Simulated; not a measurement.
# Hf2Rh2, a composed functional: a self-consistent calculation at fixed positions

Program: an electronic-structure code (development build), plane waves with its own PAW datasets. The cell is a known structure type with other elements put in, at an estimated volume. It was generated, and needn't be a real material.

## Input

Lengths are in Å, energies in eV and positions fractional. Keys for the starting density, mixing and convergence are left out.

```yaml
crystal:
  lattice:
    - [3.52708859, 0.0, 0.0]
    - [-1.76354379, 3.05455077, 0.0]
    - [0.0, 0.0, 5.76296472]
  atoms:
    - { symbol: Hf, position: [0.0, 0.0, 0.0] }
    - { symbol: Hf, position: [0.0, 0.0, 0.5] }
    - { symbol: Rh, position: [0.33333, 0.66667, 0.25], spin: 1.0 }
    - { symbol: Rh, position: [0.66666, 0.33333, 0.75], spin: 1.0 }
kpoints:
  mp_grid: { grid: [4, 4, 2], shift: [0, 0, 0] }
magnetization:
  spin_polarized: true
scf:
  occupations: { method: fermi_dirac }
hamiltonian:
  pseudopotentials: { kind: paw }
  xc: { exchange: pbe, correlation: pbe, exx: { coeff: 0.081 } }
basis:
  ecutwfc: 420
```

## Result

The hybrid ran on the mesh above. Its free energy and density were then corrected to a 6×6×3 mesh, by adding the change that a PBE run showed between the two meshes.

- Free energy: -44247.5792 eV per cell, -11061.8948 eV per atom (its zero depends on the PAW datasets)
- Valence electrons: 86
- k-points at the start of the run: 8
- Spin: collinear, with every site's spin moment under 0.01 μB

Electrons near each atom are the smooth valence density's integral over a sphere (radii in Å: Hf 1.40, Rh 1.40). The spheres may overlap, only waves up to 11 Å⁻¹ are summed, and the values aren't ionic charges.

| Atom | Electrons |
|---|---|
| Hf 1 | 24.72 |
| Hf 2 | 24.72 |
| Rh 3 | 17.01 |
| Rh 4 | 17.01 |

Long-wave Fourier components of the smooth valence density, as its integral over the cell times exp(-iG·r), in electrons:

| h k l | d, Å | Re | Im |
|---|---|---|---|
| 0 1 0 | 3.054 | 24.4 | 0.00 |
| 1 0 0 | 3.054 | 24.4 | 0.00 |
| 1 -1 0 | 3.054 | 24.4 | 0.00 |
| 0 0 2 | 2.881 | 13.0 | 0.00 |
| 0 1 1 | 2.699 | 16.9 | 0.00 |
| 0 1 -1 | 2.699 | -16.9 | 0.00 |
| 1 0 1 | 2.699 | -16.9 | 0.00 |
| 1 0 -1 | 2.699 | 16.9 | 0.00 |
| 1 -1 1 | 2.699 | 16.9 | 0.00 |
| 1 -1 -1 | 2.699 | -16.9 | 0.00 |
| 0 1 2 | 2.096 | 32.7 | 0.00 |
| 0 1 -2 | 2.096 | 32.7 | 0.00 |
| 1 0 2 | 2.096 | 32.7 | 0.00 |
| 1 0 -2 | 2.096 | 32.7 | 0.00 |

This state isn't known to be the ground state.
